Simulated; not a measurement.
# Sn2Li5, PBE: a self-consistent calculation at fixed positions

Program: an electronic-structure code (development build), plane waves with its own PAW datasets. The cell is strained, with displaced atoms. It was generated, and needn't be a real material.

## Input

Lengths are in Å, energies in eV and positions fractional. Keys for the starting density, mixing and convergence are left out.

```yaml
crystal:
  lattice:
    - [2.333665, 3.972197, 0.057115]
    - [-2.292474, 3.948416, 0.033911]
    - [0.018629, -2.566918, 6.357077]
  atoms:
    - { symbol: Sn, position: [0.094215, 0.078571, 0.228387] }
    - { symbol: Sn, position: [0.911455, 0.939182, 0.759599] }
    - { symbol: Li, position: [0.525755, 0.469024, 0.479272] }
    - { symbol: Li, position: [0.188252, 0.23581, 0.605006] }
    - { symbol: Li, position: [0.819184, 0.79862, 0.387997] }
    - { symbol: Li, position: [0.341882, 0.357042, 0.072316] }
    - { symbol: Li, position: [0.619478, 0.686692, 0.937355] }
kpoints:
  mp_grid: { grid: [5, 5, 3], shift: [0.0, 0.5, 0.0] }
magnetization:
  spin_polarized: false
scf:
  occupations: { method: fermi_dirac }
  lower_state_search: "off"
hamiltonian:
  pseudopotentials: { kind: paw }
  xc: pbe
basis:
  ecutwfc: 420
```

## Result

- Free energy: -13074.1671 eV per cell, -1867.7382 eV per atom (its zero depends on the PAW datasets)
- Energy extrapolated to zero smearing: -13074.1472 eV per cell
- Valence electrons: 43
- k-points at the start of the run: 38
- Spin: not polarised

Electrons near each atom are the smooth valence density's integral over a sphere (radii in Å: Sn 1.40, Li 1.40). The spheres may overlap, only waves up to 11 Å⁻¹ are summed, and the values aren't ionic charges.

| Atom | Electrons |
|---|---|
| Sn 1 | 12.36 |
| Sn 2 | 12.33 |
| Li 3 | 2.68 |
| Li 4 | 2.96 |
| Li 5 | 3.00 |
| Li 6 | 2.74 |
| Li 7 | 2.68 |

Long-wave Fourier components of the smooth valence density, as its integral over the cell times exp(-iG·r), in electrons:

| h k l | d, Å | Re | Im |
|---|---|---|---|
| 0 0 1 | 6.386 | 0.47 | -0.48 |
| 1 0 0 | 3.943 | 13.7 | -0.34 |
| 0 1 0 | 3.896 | 14.5 | -1.21 |
| 1 1 -1 | 3.860 | 13.7 | -1.98 |
| 1 1 0 | 3.689 | 7.40 | -0.20 |
| 1 0 -1 | 3.674 | 9.01 | -1.26 |
| 0 1 -1 | 3.669 | 8.12 | -0.30 |
| 0 0 2 | 3.193 | -11.8 | -0.91 |
| 1 0 1 | 3.107 | -8.26 | -0.55 |
| 0 1 1 | 3.064 | -5.09 | 1.06 |
| 1 1 -2 | 3.018 | -5.97 | 0.04 |
| 1 1 1 | 2.785 | -9.95 | -0.27 |
| 0 1 -2 | 2.755 | -9.18 | 1.09 |
| 1 0 -2 | 2.743 | -8.30 | 1.59 |

This state isn't known to be the ground state.
